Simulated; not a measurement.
# NbPd3, PBE: a self-consistent calculation at fixed positions

Program: an electronic-structure code (development build), plane waves with its own PAW datasets. The cell is strained, with displaced atoms. It was generated, and needn't be a real material.

## Input

Lengths are in Å, energies in eV and positions fractional. Keys for the starting density, mixing and convergence are left out.

```yaml
crystal:
  lattice:
    - [-0.028635, 4.02393, 0.013936]
    - [3.806879, -0.028635, -0.060971]
    - [1.951826, 1.983316, -3.941269]
  atoms:
    - { symbol: Nb, position: [0.071642, 0.053442, 0.955581] }
    - { symbol: Pd, position: [0.809912, 0.327454, 0.526799] }
    - { symbol: Pd, position: [0.23115, 0.694885, 0.507418] }
    - { symbol: Pd, position: [0.500994, 0.49364, 0.042182] }
kpoints:
  mp_grid: { grid: [5, 5, 5], shift: [0.5, 0.0, 0.5] }
magnetization:
  spin_polarized: false
scf:
  occupations: { method: gaussian, width: 0.0403 }
  lower_state_search: "off"
hamiltonian:
  pseudopotentials: { kind: paw }
  xc: pbe
basis:
  ecutwfc: 420
```

## Result

- Free energy: -25469.2241 eV per cell, -6367.3060 eV per atom (its zero depends on the PAW datasets)
- Energy extrapolated to zero smearing: -25469.2229 eV per cell
- Valence electrons: 67
- k-points at the start of the run: 63
- Spin: not polarised

Electrons near each atom are the smooth valence density's integral over a sphere (radii in Å: Nb 1.40, Pd 1.40). The spheres may overlap, only waves up to 11 Å⁻¹ are summed, and the values aren't ionic charges.

| Atom | Electrons |
|---|---|
| Nb 1 | 11.50 |
| Pd 2 | 17.95 |
| Pd 3 | 18.04 |
| Pd 4 | 17.59 |

Long-wave Fourier components of the smooth valence density, as its integral over the cell times exp(-iG·r), in electrons:

| h k l | d, Å | Re | Im |
|---|---|---|---|
| 0 0 1 | 3.916 | -5.79 | 1.76 |
| 1 0 0 | 3.589 | 0.44 | -4.25 |
| 1 0 1 | 3.569 | -12.5 | 4.01 |
| 0 1 1 | 3.466 | 6.85 | 0.36 |
| 0 1 0 | 3.380 | -15.8 | -2.31 |
| 1 -1 0 | 2.785 | -4.43 | 0.10 |
| 1 1 1 | 2.745 | 0.41 | -0.55 |
| 1 -1 -1 | 2.300 | 30.4 | 0.95 |
| 1 1 2 | 2.267 | 23.5 | -10.2 |
| 1 -1 1 | 2.240 | 29.5 | -4.75 |
| 1 1 0 | 2.228 | 24.9 | -5.49 |
| 1 0 -1 | 2.197 | -8.03 | -5.06 |
| 0 1 2 | 2.186 | -11.3 | 7.34 |
| 1 0 2 | 2.183 | 2.76 | 2.69 |

This state isn't known to be the ground state.
